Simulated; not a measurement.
# Na2Sc2Se4, RPBE: a self-consistent calculation at fixed positions

Program: an electronic-structure code (development build), plane waves with its own PAW datasets. The cell is strained, with displaced atoms. It was generated, and needn't be a real material.

## Input

Lengths are in Å, energies in eV and positions fractional. Keys for the starting density, mixing and convergence are left out.

```yaml
crystal:
  lattice:
    - [5.949291, 3.471625, 0.083537]
    - [-1.889664, 3.309793, -0.028078]
    - [2.08139, 1.156857, 7.047039]
  atoms:
    - { symbol: Na, position: [0.992723, 0.04968, 0.985649] }
    - { symbol: Na, position: [0.534516, 0.512006, 0.944329] }
    - { symbol: Sc, position: [0.983623, 0.521551, 0.493579] }
    - { symbol: Sc, position: [0.529652, 0.0699, 0.483742] }
    - { symbol: Se, position: [0.254061, 0.554087, 0.662694] }
    - { symbol: Se, position: [0.777356, 0.008749, 0.728276] }
    - { symbol: Se, position: [0.242747, 0.975031, 0.238789] }
    - { symbol: Se, position: [0.791512, 0.52861, 0.246434] }
kpoints:
  mp_grid: { grid: [3, 5, 3], shift: [0.5, 0.5, 0.0] }
magnetization:
  spin_polarized: false
scf:
  occupations: { method: cold, width: 0.0132 }
  lower_state_search: "off"
hamiltonian:
  pseudopotentials: { kind: paw }
  xc: rpbe
basis:
  ecutwfc: 420
```

## Result

- Free energy: -29170.2308 eV per cell, -3646.2788 eV per atom (its zero depends on the PAW datasets)
- Energy extrapolated to zero smearing: -29170.2308 eV per cell
- Valence electrons: 104
- k-points at the start of the run: 23
- Spin: not polarised

Electrons near each atom are the smooth valence density's integral over a sphere (radii in Å: Na 1.40, Sc 1.40, Se 1.40). The spheres may overlap, only waves up to 11 Å⁻¹ are summed, and the values aren't ionic charges.

| Atom | Electrons |
|---|---|
| Na 1 | 8.33 |
| Na 2 | 8.31 |
| Sc 3 | 9.58 |
| Sc 4 | 9.35 |
| Se 5 | 15.16 |
| Se 6 | 15.21 |
| Se 7 | 15.02 |
| Se 8 | 15.15 |

Long-wave Fourier components of the smooth valence density, as its integral over the cell times exp(-iG·r), in electrons:

| h k l | d, Å | Re | Im |
|---|---|---|---|
| 0 0 1 | 7.017 | -11.5 | -0.17 |
| 1 0 0 | 6.498 | 6.90 | 4.03 |
| 1 0 1 | 5.828 | -2.25 | 0.58 |
| 1 0 -1 | 4.133 | 2.81 | 7.35 |
| 0 1 0 | 3.811 | -0.26 | 3.84 |
| 1 0 2 | 3.632 | -13.9 | -6.80 |
| 0 0 2 | 3.509 | -14.8 | -8.35 |
| 2 0 1 | 3.411 | 7.43 | 0.86 |
| 0 1 -1 | 3.369 | 4.52 | -1.50 |
| 0 1 1 | 3.329 | 6.44 | -1.42 |
| 1 1 0 | 3.307 | 5.20 | 0.66 |
| 1 -1 0 | 3.268 | -4.18 | -2.32 |
| 2 0 0 | 3.249 | -18.0 | 5.85 |
| 1 1 1 | 3.190 | -18.1 | -3.57 |

This state isn't known to be the ground state.
